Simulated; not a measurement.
# Pb4F4Cl4, a composed functional: a self-consistent calculation at fixed positions

Program: an electronic-structure code (development build), plane waves with its own PAW datasets. The cell is a slab in vacuum. It was generated, and needn't be a real material.

## Input

Lengths are in Å, energies in eV and positions fractional. Keys for the starting density, mixing and convergence are left out.

```yaml
crystal:
  lattice:
    - [7.218452, 0.0, 0.0]
    - [-0.131014, -4.156704, 0.0]
    - [0.0, 0.0, 17.61236]
  atoms:
    - { symbol: Pb, position: [0.214574, 0.264506, 0.063586] }
    - { symbol: Pb, position: [0.20351, 0.247877, 0.294721] }
    - { symbol: Pb, position: [0.80729, 0.743887, 0.180457] }
    - { symbol: Pb, position: [0.802017, 0.736408, 0.410025] }
    - { symbol: F, position: [0.013498, 0.236781, 0.172731] }
    - { symbol: F, position: [0.00591, 0.240087, 0.410304] }
    - { symbol: F, position: [0.00584, 0.753308, 0.058647] }
    - { symbol: F, position: [0.019992, 0.741818, 0.293207] }
    - { symbol: Cl, position: [0.647121, 0.243164, 0.058061] }
    - { symbol: Cl, position: [0.647431, 0.247732, 0.294804] }
    - { symbol: Cl, position: [0.362146, 0.740241, 0.172739] }
    - { symbol: Cl, position: [0.348203, 0.725544, 0.41197] }
kpoints:
  mp_grid: { grid: [3, 4, 1], shift: [0.5, 0.0, 0.0] }
magnetization:
  spin_polarized: false
scf:
  occupations: { method: gaussian, width: 0.0272 }
  lower_state_search: "off"
hamiltonian:
  pseudopotentials: { kind: paw }
  xc:
    exchange: { pbe: { weight: 1.0, kappa: 0.468, mu: 0.2616 } }
    correlation: pbesol
basis:
  ecutwfc: 420
```

## Result

- Free energy: -55455.0461 eV per cell, -4621.2538 eV per atom (its zero depends on the PAW datasets)
- Energy extrapolated to zero smearing: -55455.0461 eV per cell
- Valence electrons: 112
- k-points at the start of the run: 7
- Spin: not polarised

Electrons near each atom are the smooth valence density's integral over a sphere (radii in Å: Pb 1.40, F 0.96, Cl 1.28). The spheres may overlap, only waves up to 11 Å⁻¹ are summed, and the values aren't ionic charges.

| Atom | Electrons |
|---|---|
| Pb 1 | 11.70 |
| Pb 2 | 11.75 |
| Pb 3 | 11.72 |
| Pb 4 | 11.66 |
| F 5 | 6.67 |
| F 6 | 6.63 |
| F 7 | 6.62 |
| F 8 | 6.67 |
| Cl 9 | 6.12 |
| Cl 10 | 6.15 |
| Cl 11 | 6.17 |
| Cl 12 | 6.13 |

Long-wave Fourier components of the smooth valence density, as its integral over the cell times exp(-iG·r), in electrons:

| h k l | d, Å | Re | Im |
|---|---|---|---|
| 0 0 1 | 17.612 | 6.97 | -75.9 |
| 0 0 2 | 8.806 | -7.64 | -1.54 |
| 1 0 0 | 7.215 | 25.9 | -2.46 |
| 1 0 1 | 6.676 | -0.54 | -24.7 |
| 1 0 -1 | 6.676 | 1.98 | 11.6 |
| 0 0 3 | 5.871 | 6.93 | -25.3 |
| 1 0 2 | 5.581 | -5.02 | 0.11 |
| 1 0 -2 | 5.581 | -0.32 | -0.30 |
| 1 0 3 | 4.554 | 2.73 | -16.0 |
| 1 0 -3 | 4.554 | -0.40 | -4.12 |
| 0 0 4 | 4.403 | -8.93 | -3.41 |
| 0 1 0 | 4.157 | -2.00 | -0.04 |
| 0 1 1 | 4.046 | 1.18 | -7.33 |
| 0 1 -1 | 4.046 | -0.20 | -9.52 |

This state isn't known to be the ground state.
